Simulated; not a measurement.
# U2S2O2, a composed functional: a self-consistent calculation at fixed positions

Program: an electronic-structure code (development build), plane waves with its own PAW datasets. The cell is a known structure type with other elements put in, at an estimated volume. It was generated, and needn't be a real material.

## Input

Lengths are in Å, energies in eV and positions fractional. Keys for the starting density, mixing and convergence are left out.

```yaml
crystal:
  lattice:
    - [3.817753, 0.0, 0.0]
    - [0.0, 3.817753, 0.0]
    - [0.0, 0.0, 6.835304]
  atoms:
    - { symbol: U, position: [0.25, 0.25, 0.18984] }
    - { symbol: U, position: [0.75, 0.75, 0.81016] }
    - { symbol: S, position: [0.25, 0.25, 0.6327] }
    - { symbol: S, position: [0.75, 0.75, 0.3673] }
    - { symbol: O, position: [0.75, 0.25, 0.0] }
    - { symbol: O, position: [0.25, 0.75, 0.0] }
kpoints:
  mp_grid: { grid: [3, 3, 2], shift: [0, 0, 0] }
magnetization:
  spin_polarized: false
scf:
  occupations: { method: fermi_dirac, width: 0.0328 }
hamiltonian:
  pseudopotentials: { kind: paw }
  xc: { exchange: pbe, correlation: pbe, exx: { coeff: 0.223 } }
basis:
  ecutwfc: 420
```

## Result

The hybrid ran on the mesh above. Its free energy and density were then corrected to a 5×5×3 mesh, by adding the change that a PBE run showed between the two meshes.

- Free energy: -31122.3064 eV per cell, -5187.0511 eV per atom (its zero depends on the PAW datasets)
- Valence electrons: 52
- Spin: not polarised

Electrons near each atom are the smooth valence density's integral over a sphere (radii in Å: U 1.40, S 1.32, O 0.95). The spheres may overlap, only waves up to 11 Å⁻¹ are summed, and the values aren't ionic charges.

| Atom | Electrons |
|---|---|
| U 1 | 10.82 |
| U 2 | 10.82 |
| S 3 | 5.41 |
| S 4 | 5.41 |
| O 5 | 5.83 |
| O 6 | 5.82 |

Long-wave Fourier components of the smooth valence density, as the integral over the cell of the density times exp(-iG·r), in electrons:

| h k l | d, Å | Re | Im |
|---|---|---|---|
| 0 0 1 | 6.835 | 12.7 | 0.00 |
| 0 0 2 | 3.418 | -0.57 | 0.00 |
| 0 1 1 | 3.333 | -7.10 | 0.00 |
| 0 1 -1 | 3.333 | 7.10 | 0.00 |
| 1 0 1 | 3.333 | -7.11 | 0.00 |
| 1 0 -1 | 3.333 | 7.11 | 0.00 |
| 1 1 0 | 2.700 | -4.92 | 0.00 |
| 1 -1 0 | 2.700 | 4.92 | 0.00 |
| 0 1 2 | 2.546 | -9.27 | 0.00 |
| 0 1 -2 | 2.546 | 9.27 | 0.00 |
| 1 0 2 | 2.546 | -9.30 | 0.00 |
| 1 0 -2 | 2.546 | 9.30 | 0.00 |
| 1 1 1 | 2.511 | 7.51 | -0.01 |
| 1 1 -1 | 2.511 | 7.51 | 0.01 |

This state isn't known to be the ground state.
